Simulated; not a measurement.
# NiMn3N, B3LYP: a self-consistent calculation at fixed positions

Program: an electronic-structure code (development build), plane waves with its own PAW datasets. The cell is strained, with displaced atoms. It was generated, and needn't be a real material.

## Input

Lengths are in Å, energies in eV and positions fractional. Keys for the starting density, mixing and convergence are left out.

```yaml
crystal:
  lattice:
    - [3.918453, -0.007432, 0.002876]
    - [-0.007432, 3.91387, -0.02236]
    - [0.002876, -0.02236, 3.934336]
  atoms:
    - { symbol: Ni, position: [0.993531, 0.957835, 0.993932], spin: 2.0 }
    - { symbol: Mn, position: [0.028288, 0.431825, 0.54939], spin: 4.5 }
    - { symbol: Mn, position: [0.487255, 0.011363, 0.458474], spin: 4.5 }
    - { symbol: Mn, position: [0.530201, 0.503783, 0.049754], spin: 4.5 }
    - { symbol: "N", position: [0.476097, 0.515885, 0.508115] }
kpoints:
  mp_grid: { grid: [5, 5, 5], shift: [0, 0, 0] }
magnetization:
  spin_polarized: true
scf:
  occupations: { method: fermi_dirac, width: 0.0337 }
hamiltonian:
  pseudopotentials: { kind: paw }
  xc: b3lyp
basis:
  ecutwfc: 420
```

## Result

- Free energy: -17944.6203 eV per cell, -3588.9241 eV per atom (its zero depends on the PAW datasets)
- Energy extrapolated to zero smearing: -17944.6201 eV per cell
- Valence electrons: 68
- k-points at the start of the run: 63
- Spin: collinear
- Total spin moment of the cell: about 3.7 μB

Electrons near each atom are the smooth valence density's integral over a sphere (radii in Å: Ni 1.38, Mn 1.40, N 1.02). The spheres may overlap, only waves up to 11 Å⁻¹ are summed, and the values aren't ionic charges. The spin moments are the program's own, from other spheres that don't overlap.

| Atom | Electrons | Spin moment, μB |
|---|---|---|
| Ni 1 | 17.66 | 0.29 |
| Mn 2 | 14.92 | 3.06 |
| Mn 3 | 14.81 | -3.30 |
| Mn 4 | 14.89 | 3.08 |
| N 5 | 5.31 | -0.03 |

Long-wave Fourier components of the smooth valence density, as the integral over the cell of the density times exp(-iG·r), in electrons:

| h k l | d, Å | Re | Im |
|---|---|---|---|
| 0 0 1 | 3.934 | -0.21 | -2.33 |
| 1 0 0 | 3.918 | -0.49 | -0.80 |
| 0 1 0 | 3.914 | -0.08 | -1.11 |
| 0 1 -1 | 2.791 | 4.56 | 9.89 |
| 1 0 1 | 2.778 | 8.27 | 14.2 |
| 1 -1 0 | 2.774 | 7.84 | 0.43 |
| 1 0 -1 | 2.774 | 6.43 | -3.61 |
| 1 1 0 | 2.764 | 5.94 | -0.48 |
| 0 1 1 | 2.759 | 6.51 | 6.03 |
| 1 -1 1 | 2.277 | 29.3 | -9.92 |
| 1 1 -1 | 2.269 | 32.4 | 6.04 |
| 1 -1 -1 | 2.258 | 33.4 | -5.90 |
| 1 1 1 | 2.254 | 32.0 | 1.37 |
| 0 0 2 | 1.967 | 30.9 | -4.39 |

This state isn't known to be the ground state.
